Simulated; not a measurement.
# Ga2Ca2Os2, PBE: a self-consistent calculation at fixed positions

Program: an electronic-structure code (development build), plane waves with its own PAW datasets. The cell is disordered. It was generated, and needn't be a real material.

## Input

Lengths are in Å, energies in eV and positions fractional. Keys for the starting density, mixing and convergence are left out.

```yaml
crystal:
  lattice:
    - [5.092124, -1.074787, 0.187374]
    - [0.184263, 4.846077, -1.518054]
    - [-0.328155, -0.062898, 4.70129]
  atoms:
    - { symbol: Ga, position: [0.14605, 0.078625, 0.83365] }
    - { symbol: Ga, position: [0.711359, 0.630118, 0.246832] }
    - { symbol: Ca, position: [0.931506, 0.236076, 0.393368] }
    - { symbol: Ca, position: [0.452843, 0.535842, 0.706671] }
    - { symbol: Os, position: [0.64472, 0.108653, 0.84494] }
    - { symbol: Os, position: [0.393099, 0.971679, 0.279868] }
kpoints:
  mp_grid: { grid: [4, 4, 4], shift: [0.0, 0.0, 0.0] }
magnetization:
  spin_polarized: false
scf:
  occupations: { method: fermi_dirac }
  lower_state_search: "off"
hamiltonian:
  pseudopotentials: { kind: paw }
  xc: pbe
basis:
  ecutwfc: 420
```

## Result

- Free energy: -33965.8359 eV per cell, -5660.9726 eV per atom (its zero depends on the PAW datasets)
- Energy extrapolated to zero smearing: -33965.7575 eV per cell
- Valence electrons: 78
- k-points at the start of the run: 36
- Spin: not polarised

Electrons near each atom are the smooth valence density's integral over a sphere (radii in Å: Ga 1.40, Ca 1.40, Os 1.40). The spheres may overlap, only waves up to 11 Å⁻¹ are summed, and the values aren't ionic charges.

| Atom | Electrons |
|---|---|
| Ga 1 | 12.22 |
| Ga 2 | 12.09 |
| Ca 3 | 8.88 |
| Ca 4 | 8.85 |
| Os 5 | 14.93 |
| Os 6 | 14.81 |

Long-wave Fourier components of the smooth valence density, as its integral over the cell times exp(-iG·r), in electrons:

| h k l | d, Å | Re | Im |
|---|---|---|---|
| 1 0 0 | 5.110 | -14.5 | 5.20 |
| 0 1 0 | 4.737 | 17.8 | -8.85 |
| 0 0 1 | 4.458 | 2.53 | -0.90 |
| 0 1 -1 | 3.945 | -5.45 | -6.15 |
| 1 -1 0 | 3.861 | 1.00 | -2.25 |
| 1 0 -1 | 3.518 | -8.39 | -0.21 |
| 1 -1 1 | 3.251 | -6.17 | 1.02 |
| 1 0 1 | 3.220 | 4.72 | 1.22 |
| 1 1 0 | 3.184 | -0.81 | -19.5 |
| 1 1 -1 | 3.008 | 15.7 | -10.5 |
| 0 1 1 | 2.823 | 18.3 | 3.26 |
| 1 -1 -1 | 2.671 | 6.79 | -9.65 |
| 2 0 0 | 2.555 | -2.19 | -5.35 |
| 2 -1 0 | 2.453 | 3.28 | -0.15 |

This state isn't known to be the ground state.
